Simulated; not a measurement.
# NiCu, PBE with spin-orbit coupling: a self-consistent calculation at fixed positions

Program: an electronic-structure code (development build), plane waves with its own PAW datasets. The cell is a known structure type with other elements put in, then strained and with its atoms displaced. It was generated, and needn't be a real material.

## Input

Lengths are in Å, energies in eV and positions fractional. Keys for the starting density, mixing and convergence are left out.

```yaml
crystal:
  lattice:
    - [2.923599, 0.001585, 0.000708]
    - [0.001585, 2.920559, 0.007155]
    - [0.000708, 0.007155, 2.918607]
  atoms:
    - { symbol: Ni, position: [0.427562, 0.479311, 0.490716], spin: 2, spin_axis: [0.84365, 0.10818, -0.52588] }
    - { symbol: Cu, position: [0.014561, 0.021302, 0.063033], spin: 1, spin_axis: [0.84365, 0.10818, -0.52588] }
kpoints:
  mp_grid: { grid: [6, 6, 6], shift: [0.5, 0.5, 0.5] }
magnetization:
  noncollinear: true
  spin_orbit: true
scf:
  occupations: { method: fermi_dirac }
hamiltonian:
  pseudopotentials: { kind: paw_fr }
  xc: pbe
basis:
  ecutwfc: 420
```

## Result

- Free energy: -12465.0046 eV per cell, -6232.5023 eV per atom (its zero depends on the PAW datasets)
- Energy extrapolated to zero smearing: -12464.9602 eV per cell
- Valence electrons: 37
- k-points at the start of the run: 216
- Spin: spinor wavefunctions
- Total spin moment of the cell: about (0.1, 0.0, -0.1) μB

Electrons near each atom are the smooth valence density's integral over a sphere (radii in Å: Ni 1.38, Cu 1.40). The spheres may overlap, only waves up to 11 Å⁻¹ are summed, and the values aren't ionic charges. The spin moments are the program's own, under a smooth weight round each atom that overlaps its neighbours', so an atom can show some of a neighbour's spin and they needn't add up to the total.

| Atom | Electrons | Spin moment (x, y, z), μB |
|---|---|---|
| Ni 1 | 17.70 | 0.07, 0.01, -0.04 |
| Cu 2 | 18.82 | 0.01, 0.00, -0.01 |

Long-wave Fourier components of the smooth valence density, as its integral over the cell times exp(-iG·r), in electrons:

| h k l | d, Å | Re | Im |
|---|---|---|---|
| 1 0 0 | 2.924 | 2.26 | -7.25 |
| 0 1 0 | 2.921 | 0.93 | -3.67 |
| 0 0 1 | 2.919 | -0.15 | -6.35 |
| 0 1 1 | 2.070 | 20.6 | -3.87 |
| 1 1 0 | 2.067 | 20.3 | 3.34 |
| 1 0 1 | 2.066 | 19.6 | -0.17 |
| 1 -1 0 | 2.065 | 21.8 | 3.92 |
| 1 0 -1 | 2.065 | 21.0 | 7.64 |
| 0 1 -1 | 2.059 | 21.9 | 3.77 |
| 1 1 1 | 1.690 | 0.77 | -11.1 |
| 1 -1 -1 | 1.688 | 0.19 | 1.78 |
| 1 1 -1 | 1.684 | 1.87 | -2.84 |
| 1 -1 1 | 1.683 | 0.84 | -6.71 |
| 2 0 0 | 1.462 | 12.8 | 4.49 |

This state isn't known to be the ground state.
